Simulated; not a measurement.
# C2K4Be, PBE: a self-consistent calculation at fixed positions

Program: an electronic-structure code (development build), plane waves with its own PAW datasets. The cell is a known structure type with other elements put in, then strained and with its atoms displaced. It was generated, and needn't be a real material.

## Input

Lengths are in Å, energies in eV and positions fractional. Keys for the starting density, mixing and convergence are left out.

```yaml
crystal:
  lattice:
    - [5.390773, -0.08773, -0.007065]
    - [-2.771363, 4.818412, 0.039717]
    - [0.04006, -3.12039, 8.44839]
  atoms:
    - { symbol: C, position: [0.10098, 0.151133, 0.233022] }
    - { symbol: C, position: [0.918912, 0.837127, 0.756156] }
    - { symbol: K, position: [0.377395, 0.79549, 0.148173] }
    - { symbol: K, position: [0.635368, 0.204549, 0.847608] }
    - { symbol: K, position: [0.202702, 0.417414, 0.622399] }
    - { symbol: K, position: [0.788705, 0.593392, 0.376686] }
    - { symbol: Be, position: [0.012168, 0.989069, 0.988157] }
kpoints:
  mp_grid: { grid: [4, 4, 2], shift: [0.5, 0.5, 0.0] }
magnetization:
  spin_polarized: false
scf:
  occupations: { method: fermi_dirac }
  lower_state_search: "off"
hamiltonian:
  pseudopotentials: { kind: paw }
  xc: pbe
basis:
  ecutwfc: 420
```

## Result

- Free energy: -6738.0970 eV per cell, -962.5853 eV per atom (its zero depends on the PAW datasets)
- Energy extrapolated to zero smearing: -6738.0008 eV per cell
- Valence electrons: 46
- k-points at the start of the run: 16
- Spin: not polarised

Electrons near each atom are the smooth valence density's integral over a sphere (radii in Å: C 1.06, K 1.40, Be 1.31). The spheres may overlap, only waves up to 11 Å⁻¹ are summed, and the values aren't ionic charges.

| Atom | Electrons |
|---|---|
| C 1 | 3.20 |
| C 2 | 3.23 |
| K 3 | 7.84 |
| K 4 | 7.84 |
| K 5 | 7.82 |
| K 6 | 7.82 |
| Be 7 | 1.69 |

Long-wave Fourier components of the smooth valence density, as its integral over the cell times exp(-iG·r), in electrons:

| h k l | d, Å | Re | Im |
|---|---|---|---|
| 0 0 1 | 8.472 | 0.22 | 0.25 |
| 1 -1 0 | 4.685 | -0.68 | -0.11 |
| 0 1 -1 | 4.678 | 2.28 | -0.01 |
| 1 0 0 | 4.559 | 1.28 | 0.02 |
| 0 1 0 | 4.490 | -2.73 | 0.61 |
| 1 -1 1 | 4.443 | -9.19 | -0.94 |
| 1 0 -1 | 4.342 | -3.88 | -0.95 |
| 0 0 2 | 4.236 | -9.11 | -0.39 |
| 1 -1 -1 | 3.826 | -6.35 | 0.99 |
| 0 1 -2 | 3.789 | -7.78 | 0.08 |
| 1 0 1 | 3.751 | -8.20 | 0.59 |
| 0 1 1 | 3.505 | 18.2 | -0.40 |
| 1 -1 2 | 3.458 | 15.1 | 0.76 |
| 1 0 -2 | 3.413 | 17.6 | -0.09 |

This state isn't known to be the ground state.
